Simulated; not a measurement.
# Ga4Pr4, PBE: a self-consistent calculation at fixed positions

Program: an electronic-structure code (development build), plane waves with its own PAW datasets. The cell matches entry 1523849 of the Crystallography Open Database, at 1.029 times its volume per atom.

## Input

Lengths are in Å, energies in eV and positions fractional. Keys for the starting density, mixing and convergence are left out.

```yaml
crystal:
  lattice:
    - [4.49399894, 0.0, 0.0]
    - [2.24699947, -5.71894676, -4.23457447]
    - [2.24699947, 5.71894676, -4.23457447]
  atoms:
    - { symbol: Ga, position: [0.125, 0.519, 0.231], spin: 0.0 }
    - { symbol: Ga, position: [0.625, 0.019, 0.731], spin: 0.0 }
    - { symbol: Ga, position: [0.375, 0.981, 0.269], spin: 0.0 }
    - { symbol: Ga, position: [0.875, 0.481, 0.769], spin: 0.0 }
    - { symbol: Pr, position: [0.125, 0.8, 0.95], spin: 2.0 }
    - { symbol: Pr, position: [0.625, 0.3, 0.45], spin: 2.0 }
    - { symbol: Pr, position: [0.375, 0.7, 0.55], spin: 2.0 }
    - { symbol: Pr, position: [0.875, 0.2, 0.05], spin: 2.0 }
kpoints:
  mp_grid: { grid: [5, 3, 3], shift: [0.0, 0.5, 0.5] }
magnetization:
  spin_polarized: true
scf:
  occupations: { method: gaussian, width: 0.0301 }
hamiltonian:
  pseudopotentials: { kind: paw }
  xc: pbe
basis:
  ecutwfc: 420
```

## Result

- Free energy: -42871.5026 eV per cell, -5358.9378 eV per atom (its zero depends on the PAW datasets)
- Energy extrapolated to zero smearing: -42871.4983 eV per cell
- Valence electrons: 104
- k-points at the start of the run: 23 (the crystal's symmetry wasn't imposed)
- Spin: collinear
- Total spin moment of the cell: about 9.2 μB

Electrons near each atom are the smooth valence density's integral over a sphere (radii in Å: Ga 1.40, Pr 1.40). The spheres may overlap, only waves up to 11 Å⁻¹ are summed, and the values aren't ionic charges. The spin moments are the program's own, from other spheres that don't overlap.

| Atom | Electrons | Spin moment, μB |
|---|---|---|
| Ga 1 | 11.83 | 0.02 |
| Ga 2 | 11.83 | 0.02 |
| Ga 3 | 11.82 | 0.00 |
| Ga 4 | 11.82 | 0.00 |
| Pr 5 | 10.75 | 2.06 |
| Pr 6 | 10.75 | 2.06 |
| Pr 7 | 10.75 | 2.06 |
| Pr 8 | 10.75 | 2.06 |

Long-wave Fourier components of the smooth valence density, as its integral over the cell times exp(-iG·r), in electrons:

| h k l | d, Å | Re | Im |
|---|---|---|---|
| 0 1 -1 | 5.719 | 12.8 | 0.00 |
| 1 0 1 | 4.183 | 3.04 | 0.00 |
| 1 1 0 | 4.183 | 3.04 | 0.00 |
| 0 0 2 | 3.403 | -16.5 | 0.00 |
| 0 2 0 | 3.403 | 16.5 | 0.00 |
| 1 0 -1 | 2.976 | 38.2 | 0.00 |
| 1 1 2 | 2.976 | 38.2 | 0.00 |
| 1 2 1 | 2.976 | -38.2 | 0.00 |
| 1 -1 0 | 2.976 | -38.2 | 0.00 |
| 1 2 -1 | 2.907 | 36.1 | -0.01 |
| 1 -1 2 | 2.907 | 36.1 | 0.01 |
| 0 2 -2 | 2.860 | -37.1 | -0.02 |
| 1 0 3 | 2.397 | 28.2 | 0.00 |
| 1 1 -2 | 2.397 | 28.2 | 0.00 |

This state isn't known to be the ground state. An open f shell has many self-consistent states, and a run often ends in a higher one.
